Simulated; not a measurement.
# Ba3SnO, PBE: a self-consistent calculation at fixed positions

Program: an electronic-structure code (development build), plane waves with its own PAW datasets. The cell is strained, with displaced atoms. It was generated, and needn't be a real material.

## Input

Lengths are in Å, energies in eV and positions fractional. Keys for the starting density, mixing and convergence are left out.

```yaml
crystal:
  lattice:
    - [5.452012, -0.003659, -0.053387]
    - [-0.003659, 5.512675, 0.046004]
    - [-0.053387, 0.046004, 5.380047]
  atoms:
    - { symbol: Ba, position: [0.397684, 0.007892, 0.961813] }
    - { symbol: Ba, position: [0.07447, 0.497664, 0.984532] }
    - { symbol: Ba, position: [0.948, 0.98523, 0.538761] }
    - { symbol: Sn, position: [0.524736, 0.500362, 0.449086] }
    - { symbol: O, position: [0.98365, 0.052746, 0.936264] }
kpoints:
  mp_grid: { grid: [4, 3, 4], shift: [0.0, 0.5, 0.5] }
magnetization:
  spin_polarized: false
scf:
  occupations: { method: cold, width: 0.1318 }
  lower_state_search: "off"
hamiltonian:
  pseudopotentials: { kind: paw }
  xc: pbe
basis:
  ecutwfc: 420
```

## Result

- Free energy: -24443.2056 eV per cell, -4888.6411 eV per atom (its zero depends on the PAW datasets)
- Energy extrapolated to zero smearing: -24443.2062 eV per cell
- Valence electrons: 50
- k-points at the start of the run: 24
- Spin: not polarised

Electrons near each atom are the smooth valence density's integral over a sphere (radii in Å: Ba 1.40, Sn 1.40, O 0.95). The spheres may overlap, only waves up to 11 Å⁻¹ are summed, and the values aren't ionic charges.

| Atom | Electrons |
|---|---|
| Ba 1 | 7.52 |
| Ba 2 | 7.44 |
| Ba 3 | 7.55 |
| Sn 4 | 12.22 |
| O 5 | 5.72 |

Long-wave Fourier components of the smooth valence density, as the integral over the cell of the density times exp(-iG·r), in electrons:

| h k l | d, Å | Re | Im |
|---|---|---|---|
| 0 1 0 | 5.512 | 0.33 | -1.64 |
| 1 0 0 | 5.451 | 1.04 | -2.62 |
| 0 0 1 | 5.379 | 0.73 | 2.44 |
| 0 1 1 | 3.882 | 9.62 | 4.60 |
| 1 -1 0 | 3.878 | 11.2 | 0.95 |
| 1 1 0 | 3.874 | 10.8 | -1.37 |
| 1 0 -1 | 3.867 | 9.14 | -13.4 |
| 0 1 -1 | 3.817 | 8.32 | -9.21 |
| 1 0 1 | 3.792 | 10.7 | -1.79 |
| 1 -1 -1 | 3.185 | -12.8 | 2.71 |
| 1 1 -1 | 3.147 | -13.3 | -0.58 |
| 1 1 1 | 3.140 | -13.2 | -2.68 |
| 1 -1 1 | 3.108 | -14.2 | 0.58 |
| 0 2 0 | 2.756 | 19.5 | -2.38 |

This state isn't known to be the ground state.
